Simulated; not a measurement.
# Tl2Si2Se4, PBE: a self-consistent calculation at fixed positions

Program: an electronic-structure code (development build), plane waves with its own PAW datasets. The cell is a known structure type with other elements put in, then strained and with its atoms displaced. It was generated, and needn't be a real material.

## Input

Lengths are in Å, energies in eV and positions fractional. Keys for the starting density, mixing and convergence are left out.

```yaml
crystal:
  lattice:
    - [-0.008282, 0.012329, 6.352696]
    - [3.990285, -3.992481, 3.163415]
    - [3.989125, 3.983039, -3.173808]
  atoms:
    - { symbol: Tl, position: [0.171479, 0.030036, 0.950978] }
    - { symbol: Tl, position: [0.73734, 0.026864, 0.004402] }
    - { symbol: Si, position: [0.75394, 0.447195, 0.476646] }
    - { symbol: Si, position: [0.22437, 0.544899, 0.515456] }
    - { symbol: Se, position: [0.633639, 0.530473, 0.811322] }
    - { symbol: Se, position: [0.190078, 0.168617, 0.500373] }
    - { symbol: Se, position: [0.35142, 0.522341, 0.225785] }
    - { symbol: Se, position: [0.812485, 0.85122, 0.476495] }
kpoints:
  mp_grid: { grid: [4, 3, 3], shift: [0.0, 0.5, 0.0] }
magnetization:
  spin_polarized: false
scf:
  occupations: { method: fermi_dirac }
  lower_state_search: "off"
hamiltonian:
  pseudopotentials: { kind: paw }
  xc: pbe
basis:
  ecutwfc: 420
```

## Result

- Free energy: -46037.0135 eV per cell, -5754.6267 eV per atom (its zero depends on the PAW datasets)
- Energy extrapolated to zero smearing: -46036.9592 eV per cell
- Valence electrons: 98
- k-points at the start of the run: 19
- Spin: not polarised

Electrons near each atom are the smooth valence density's integral over a sphere (radii in Å: Tl 1.40, Si 1.40, Se 1.40). The spheres may overlap, only waves up to 11 Å⁻¹ are summed, and the values aren't ionic charges.

| Atom | Electrons |
|---|---|
| Tl 1 | 11.21 |
| Tl 2 | 11.19 |
| Si 3 | 3.47 |
| Si 4 | 3.46 |
| Se 5 | 15.05 |
| Se 6 | 14.98 |
| Se 7 | 15.26 |
| Se 8 | 14.97 |

Long-wave Fourier components of the smooth valence density, as its integral over the cell times exp(-iG·r), in electrons:

| h k l | d, Å | Re | Im |
|---|---|---|---|
| 0 1 0 | 5.652 | 3.13 | -0.15 |
| 0 0 1 | 5.639 | -5.43 | -0.14 |
| 1 0 0 | 4.981 | -2.63 | 0.34 |
| 1 0 -1 | 4.976 | 3.28 | 3.60 |
| 1 1 0 | 4.964 | 5.80 | -0.40 |
| 1 1 -1 | 4.963 | -2.37 | -2.01 |
| 0 1 -1 | 3.994 | -1.05 | -3.14 |
| 0 1 1 | 3.990 | 1.68 | 1.36 |
| 2 1 -1 | 3.176 | 28.7 | -6.21 |
| 1 -1 0 | 3.122 | 38.1 | 5.61 |
| 1 -1 -1 | 3.119 | -32.3 | -3.32 |
| 1 0 1 | 3.114 | -22.3 | 3.14 |
| 1 0 -2 | 3.110 | 30.2 | 4.08 |
| 1 2 -1 | 3.109 | 36.5 | -6.87 |

This state isn't known to be the ground state.
